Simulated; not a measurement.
# Pd4ClF7, r2SCAN: a self-consistent calculation at fixed positions

Program: an electronic-structure code (development build), plane waves with its own PAW datasets. The cell is a crystal's, with a point defect. It was generated, and needn't be a real material.

## Input

Lengths are in Å, energies in eV and positions fractional. Keys for the starting density, mixing and convergence are left out.

```yaml
crystal:
  lattice:
    - [5.253613, -0.073445, 0.062423]
    - [-0.030821, 5.160277, 3.417745]
    - [0.116069, -5.233184, 3.524518]
  atoms:
    - { symbol: Pd, position: [0.02006, 0.011495, 0.011689] }
    - { symbol: Pd, position: [0.021465, 0.538691, 0.49775] }
    - { symbol: Pd, position: [0.452258, 0.487434, 0.003662] }
    - { symbol: Pd, position: [0.493323, 0.002669, 0.465055] }
    - { symbol: Cl, position: [0.302087, 0.697437, 0.358129] }
    - { symbol: F, position: [0.292458, 0.154235, 0.81094] }
    - { symbol: F, position: [0.156976, 0.13908, 0.361005] }
    - { symbol: F, position: [0.22264, 0.653403, 0.831475] }
    - { symbol: F, position: [0.689832, 0.835629, 0.161413] }
    - { symbol: F, position: [0.674124, 0.347355, 0.65719] }
    - { symbol: F, position: [0.764375, 0.37538, 0.165485] }
    - { symbol: F, position: [0.78166, 0.85133, 0.65479] }
kpoints:
  mp_grid: { grid: [4, 3, 3], shift: [0.5, 0.0, 0.0] }
magnetization:
  spin_polarized: false
scf:
  occupations: { method: fermi_dirac }
  lower_state_search: "off"
hamiltonian:
  pseudopotentials: { kind: paw }
  xc: r2scan
basis:
  ecutwfc: 500
```

## Result

- Free energy: -34685.6766 eV per cell, -2890.4731 eV per atom (its zero depends on the PAW datasets)
- Energy extrapolated to zero smearing: -34685.5072 eV per cell
- Valence electrons: 128
- k-points at the start of the run: 18
- Spin: not polarised

Electrons near each atom are the smooth valence density's integral over a sphere (radii in Å: Pd 1.40, Cl 1.28, F 0.96). The spheres may overlap, only waves up to 11 Å⁻¹ are summed, and the values aren't ionic charges.

| Atom | Electrons |
|---|---|
| Pd 1 | 16.70 |
| Pd 2 | 17.06 |
| Pd 3 | 17.03 |
| Pd 4 | 17.35 |
| Cl 5 | 6.83 |
| F 6 | 6.66 |
| F 7 | 6.65 |
| F 8 | 6.65 |
| F 9 | 6.67 |
| F 10 | 6.65 |
| F 11 | 6.62 |
| F 12 | 6.62 |

Long-wave Fourier components of the smooth valence density, as its integral over the cell times exp(-iG·r), in electrons:

| h k l | d, Å | Re | Im |
|---|---|---|---|
| 0 0 1 | 5.825 | -2.33 | -3.10 |
| 0 1 0 | 5.717 | 1.61 | 2.40 |
| 1 0 0 | 5.251 | -1.81 | -7.63 |
| 0 1 -1 | 5.194 | -4.08 | -0.31 |
| 1 0 1 | 3.971 | 2.44 | -2.58 |
| 1 1 0 | 3.876 | 1.05 | 3.36 |
| 1 -1 0 | 3.859 | 2.34 | -1.83 |
| 1 0 -1 | 3.833 | -4.67 | -2.86 |
| 1 -1 1 | 3.745 | 53.7 | 6.52 |
| 1 1 -1 | 3.643 | 58.2 | -2.71 |
| 0 1 1 | 3.470 | -1.98 | -7.03 |
| 0 1 -2 | 3.124 | -1.89 | -4.30 |
| 0 2 -1 | 3.074 | -0.70 | 11.1 |
| 1 1 1 | 2.927 | 28.8 | 0.83 |

This state isn't known to be the ground state.
